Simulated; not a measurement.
# C2N2Br2H10, a composed functional: a self-consistent calculation at fixed positions

Program: an electronic-structure code (development build), plane waves with its own PAW datasets. The cell comes from a database entry, at a slightly scaled volume.

## Input

Lengths are in Å, energies in eV and positions fractional. Keys for the starting density, mixing and convergence are left out.

```yaml
crystal:
  lattice:
    - [0.0, 4.803243, 0.0]
    - [7.64111, -2.401621, 0.0]
    - [0.953928, 0.0, -4.763978]
  atoms:
    - { symbol: C, position: [0.47174, 0.94348, 0.6484] }
    - { symbol: C, position: [0.52826, 0.05652, 0.3516] }
    - { symbol: "N", position: [0.3742, 0.7484, 0.6342] }
    - { symbol: "N", position: [0.6258, 0.2516, 0.3658] }
    - { symbol: Br, position: [0.1511, 0.3022, 0.82838] }
    - { symbol: Br, position: [0.8489, 0.6978, 0.17162] }
    - { symbol: H, position: [0.6475, 0.963, 0.754] }
    - { symbol: H, position: [0.6845, 0.037, 0.246] }
    - { symbol: H, position: [0.3525, 0.037, 0.246] }
    - { symbol: H, position: [0.3155, 0.963, 0.754] }
    - { symbol: H, position: [0.336921, 0.673841, 0.835164] }
    - { symbol: H, position: [0.663079, 0.326159, 0.164836] }
    - { symbol: H, position: [0.526694, 0.712969, 0.5286] }
    - { symbol: H, position: [0.813726, 0.287031, 0.4714] }
    - { symbol: H, position: [0.473306, 0.287031, 0.4714] }
    - { symbol: H, position: [0.186274, 0.712969, 0.5286] }
kpoints:
  mp_grid: { grid: [4, 3, 4], shift: [0.0, 0.0, 0.0] }
magnetization:
  spin_polarized: false
scf:
  occupations: { method: cold, width: 0.017 }
  lower_state_search: "off"
hamiltonian:
  pseudopotentials: { kind: paw }
  xc:
    exchange: { pbe: { weight: 1.0, kappa: 0.536, mu: 0.2428 } }
    correlation: pbe
basis:
  ecutwfc: 420
```

## Result

- Free energy: -7009.8922 eV per cell, -438.1183 eV per atom (its zero depends on the PAW datasets)
- Energy extrapolated to zero smearing: -7009.8922 eV per cell
- Valence electrons: 42
- k-points at the start of the run: 26
- Spin: not polarised

Electrons near each atom are the smooth valence density's integral over a sphere (radii in Å: C 1.06, N 1.02, Br 1.40, H 0.66). The spheres may overlap, only waves up to 11 Å⁻¹ are summed, and the values aren't ionic charges.

| Atom | Electrons |
|---|---|
| C 1 | 4.92 |
| C 2 | 4.92 |
| N 3 | 5.63 |
| N 4 | 5.63 |
| Br 5 | 6.07 |
| Br 6 | 6.07 |
| H 7 | 1.04 |
| H 8 | 1.04 |
| H 9 | 1.04 |
| H 10 | 1.04 |
| H 11 | 0.91 |
| H 12 | 0.91 |
| H 13 | 0.92 |
| H 14 | 0.92 |
| H 15 | 0.92 |
| H 16 | 0.92 |

Long-wave Fourier components of the smooth valence density, as its integral over the cell times exp(-iG·r), in electrons:

| h k l | d, Å | Re | Im |
|---|---|---|---|
| 0 1 0 | 7.492 | 4.63 | 0.00 |
| 0 0 1 | 4.764 | -6.69 | 0.00 |
| 1 0 0 | 4.574 | -9.52 | 0.00 |
| 1 -1 0 | 4.574 | -9.52 | 0.00 |
| 0 1 1 | 4.434 | -6.61 | 0.00 |
| 0 2 0 | 3.746 | -10.2 | 0.00 |
| 0 1 -1 | 3.704 | -1.19 | 0.00 |
| 1 -2 0 | 3.462 | -5.39 | 0.00 |
| 1 1 0 | 3.462 | -5.39 | 0.00 |
| 1 0 1 | 3.403 | 19.9 | 0.00 |
| 1 -1 -1 | 3.403 | 19.9 | 0.00 |
| 0 2 1 | 3.274 | -4.63 | 0.00 |
| 1 0 -1 | 3.205 | -1.91 | 0.00 |
| 1 -1 1 | 3.205 | -1.91 | 0.00 |

This state isn't known to be the ground state.
